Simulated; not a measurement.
# Cs2Cu2Cl6, a composed functional: a self-consistent calculation at fixed positions

Program: an electronic-structure code (development build), plane waves with its own PAW datasets. The cell is a slab in vacuum. It was generated, and needn't be a real material.

## Input

Lengths are in Å, energies in eV and positions fractional. Keys for the starting density, mixing and convergence are left out.

```yaml
crystal:
  lattice:
    - [7.011299, 0.0, 0.0]
    - [0.219902, 6.089384, 0.0]
    - [0.0, 0.0, 21.12157462]
  atoms:
    - { symbol: Cs, position: [0.270889, 0.807207, 0.59756788] }
    - { symbol: Cs, position: [0.255101, 0.2538, 0.40243212] }
    - { symbol: Cu, position: [0.765899, 0.021699, 0.50044145] }
    - { symbol: Cu, position: [0.759933, 0.541816, 0.50175312] }
    - { symbol: Cl, position: [0.003719, 0.298058, 0.5448696] }
    - { symbol: Cl, position: [0.98807, 0.799649, 0.45541025] }
    - { symbol: Cl, position: [0.753578, 0.242954, 0.41303838] }
    - { symbol: Cl, position: [0.512111, 0.75733, 0.45771692] }
    - { symbol: Cl, position: [0.52211, 0.289744, 0.53839063] }
    - { symbol: Cl, position: [0.756846, 0.776288, 0.59352323] }
kpoints:
  mp_grid: { grid: [3, 3, 1], shift: [0.5, 0.0, 0.0] }
magnetization:
  spin_polarized: false
scf:
  occupations: { method: fermi_dirac }
  lower_state_search: "off"
hamiltonian:
  pseudopotentials: { kind: paw }
  xc: { exchange: b88, correlation: pbe }
efield:
  axis: 3
  dipole_correction: true
basis:
  ecutwfc: 420
```

## Result

- Free energy: -31165.7312 eV per cell, -3116.5731 eV per atom (its zero depends on the PAW datasets)
- Energy extrapolated to zero smearing: -31165.5629 eV per cell
- Valence electrons: 98
- k-points at the start of the run: 5
- Spin: not polarised

Electrons near each atom are the smooth valence density's integral over a sphere (radii in Å: Cs 1.40, Cu 1.40, Cl 1.28). The spheres may overlap, only waves up to 11 Å⁻¹ are summed, and the values aren't ionic charges.

| Atom | Electrons |
|---|---|
| Cs 1 | 6.69 |
| Cs 2 | 6.69 |
| Cu 3 | 18.48 |
| Cu 4 | 18.40 |
| Cl 5 | 6.21 |
| Cl 6 | 6.25 |
| Cl 7 | 6.22 |
| Cl 8 | 6.22 |
| Cl 9 | 6.21 |
| Cl 10 | 6.22 |

Long-wave Fourier components of the smooth valence density, as its integral over the cell times exp(-iG·r), in electrons:

| h k l | d, Å | Re | Im |
|---|---|---|---|
| 0 0 1 | 21.122 | -90.5 | 0.36 |
| 0 0 2 | 10.561 | 71.2 | -0.48 |
| 0 0 3 | 7.040 | -47.7 | 0.34 |
| 1 0 0 | 7.007 | 2.22 | 35.9 |
| 1 0 1 | 6.650 | -2.66 | -36.3 |
| 1 0 -1 | 6.650 | -1.86 | -36.1 |
| 0 1 0 | 6.089 | 2.69 | 1.81 |
| 0 1 1 | 5.851 | -9.48 | -1.51 |
| 0 1 -1 | 5.851 | 5.31 | -1.94 |
| 1 0 2 | 5.839 | 2.89 | 36.6 |
| 1 0 -2 | 5.839 | 1.76 | 36.4 |
| 0 0 4 | 5.280 | 28.3 | -0.07 |
| 0 1 2 | 5.275 | 10.6 | 1.68 |
| 0 1 -2 | 5.275 | -9.42 | 1.39 |

This state isn't known to be the ground state.
